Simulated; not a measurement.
# Pd5Ce, PBE: a self-consistent calculation at fixed positions

Program: an electronic-structure code (development build), plane waves with its own PAW datasets. The cell matches entry 1525516 of the Crystallography Open Database, at 1.011 times its volume per atom.

## Input

Lengths are in Å, energies in eV and positions fractional. Keys for the starting density, mixing and convergence are left out.

```yaml
crystal:
  lattice:
    - [2.695927, 4.669477, 0.0]
    - [-2.695927, 4.669477, 0.0]
    - [0.0, 0.0, 4.191657]
  atoms:
    - { symbol: Pd, position: [0.3333, 0.3334, 0.0] }
    - { symbol: Pd, position: [0.6666, 0.6667, 0.0] }
    - { symbol: Ce, position: [0.0, 0.0, 0.0] }
    - { symbol: Pd, position: [0.5, 0.5, 0.5] }
    - { symbol: Pd, position: [0.5, 0.0, 0.5] }
    - { symbol: Pd, position: [0.0, 0.5, 0.5] }
kpoints:
  mp_grid: { grid: [4, 4, 4], shift: [0.0, 0.0, 0.0] }
magnetization:
  spin_polarized: false
scf:
  occupations: { method: fermi_dirac }
  lower_state_search: "off"
hamiltonian:
  pseudopotentials: { kind: paw }
  xc: pbe
basis:
  ecutwfc: 420
```

## Result

- Free energy: -41442.6914 eV per cell, -6907.1152 eV per atom (its zero depends on the PAW datasets)
- Energy extrapolated to zero smearing: -41442.5363 eV per cell
- Valence electrons: 102
- k-points at the start of the run: 21
- Spin: not polarised

Electrons near each atom are the smooth valence density's integral over a sphere (radii in Å: Pd 1.40, Ce 1.40). The spheres may overlap, only waves up to 11 Å⁻¹ are summed, and the values aren't ionic charges.

| Atom | Electrons |
|---|---|
| Pd 1 | 17.50 |
| Pd 2 | 17.50 |
| Ce 3 | 9.24 |
| Pd 4 | 17.48 |
| Pd 5 | 17.48 |
| Pd 6 | 17.48 |

Long-wave Fourier components of the smooth valence density, as the integral over the cell of the density times exp(-iG·r), in electrons:

| h k l | d, Å | Re | Im |
|---|---|---|---|
| 0 1 0 | 4.670 | -22.1 | 0.00 |
| 1 0 0 | 4.670 | -22.1 | 0.00 |
| 1 1 0 | 4.670 | -22.1 | 0.00 |
| 0 0 1 | 4.192 | -7.18 | 0.00 |
| 0 1 1 | 3.119 | 4.84 | 0.00 |
| 0 1 -1 | 3.119 | 4.84 | 0.00 |
| 1 0 1 | 3.119 | 4.84 | 0.00 |
| 1 0 -1 | 3.119 | 4.84 | 0.00 |
| 1 1 1 | 3.119 | 4.85 | 0.00 |
| 1 1 -1 | 3.119 | 4.85 | 0.00 |
| 1 -1 0 | 2.696 | 14.2 | 0.01 |
| 1 2 0 | 2.696 | 14.2 | -0.01 |
| 2 1 0 | 2.696 | 14.2 | 0.01 |
| 0 2 0 | 2.335 | 20.7 | 0.01 |

This state isn't known to be the ground state. Spin polarisation was switched off, and a magnetic state may lie much lower.
